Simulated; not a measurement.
# Sr2Al4, PBE: a self-consistent calculation at fixed positions

Program: an electronic-structure code (development build), plane waves with its own PAW datasets. The cell is a known structure type with other elements put in, at an estimated volume. It was generated, and needn't be a real material.

## Input

Lengths are in Å, energies in eV and positions fractional. Keys for the starting density, mixing and convergence are left out.

```yaml
crystal:
  lattice:
    - [0.0, 4.202134, 4.202134]
    - [4.202134, 0.0, 4.202134]
    - [4.202134, 4.202134, 0.0]
  atoms:
    - { symbol: Sr, position: [0.125, 0.125, 0.125] }
    - { symbol: Sr, position: [0.875, 0.875, 0.875] }
    - { symbol: Al, position: [0.5, 0.5, 0.5] }
    - { symbol: Al, position: [0.0, 0.5, 0.5] }
    - { symbol: Al, position: [0.5, 0.5, 0.0] }
    - { symbol: Al, position: [0.5, 0.0, 0.5] }
kpoints:
  mp_grid: { grid: [4, 4, 4], shift: [0.0, 0.0, 0.0] }
magnetization:
  spin_polarized: false
scf:
  occupations: { method: fermi_dirac, width: 0.0214 }
  lower_state_search: "off"
hamiltonian:
  pseudopotentials: { kind: paw }
  xc: pbe
basis:
  ecutwfc: 420
```

## Result

- Free energy: -9239.9887 eV per cell, -1539.9981 eV per atom (its zero depends on the PAW datasets)
- Energy extrapolated to zero smearing: -9239.9833 eV per cell
- Valence electrons: 32
- k-points at the start of the run: 8
- Spin: not polarised

Electrons near each atom are the smooth valence density's integral over a sphere (radii in Å: Sr 1.40, Al 1.40). The spheres may overlap, only waves up to 11 Å⁻¹ are summed, and the values aren't ionic charges.

| Atom | Electrons |
|---|---|
| Sr 1 | 8.09 |
| Sr 2 | 8.09 |
| Al 3 | 1.91 |
| Al 4 | 1.91 |
| Al 5 | 1.91 |
| Al 6 | 1.91 |

Long-wave Fourier components of the smooth valence density, as its integral over the cell times exp(-iG·r), in electrons:

| h k l | d, Å | Re | Im |
|---|---|---|---|
| 0 0 1 | 4.852 | 6.66 | 0.00 |
| 0 1 0 | 4.852 | 6.66 | 0.00 |
| 1 0 0 | 4.852 | 6.66 | 0.00 |
| 1 1 1 | 4.852 | -6.66 | 0.00 |
| 1 2 1 | 2.971 | -9.03 | 0.00 |
| 2 1 1 | 2.971 | -9.03 | 0.00 |
| 0 1 -1 | 2.971 | 9.03 | 0.00 |
| 1 0 -1 | 2.971 | 9.03 | 0.00 |
| 1 1 2 | 2.971 | -9.03 | 0.00 |
| 1 -1 0 | 2.971 | 9.03 | 0.00 |
| 0 1 2 | 2.534 | -5.50 | 0.00 |
| 0 2 1 | 2.534 | -5.50 | 0.00 |
| 1 0 2 | 2.534 | -5.50 | 0.00 |
| 1 1 -1 | 2.534 | 5.50 | 0.00 |

This state isn't known to be the ground state.
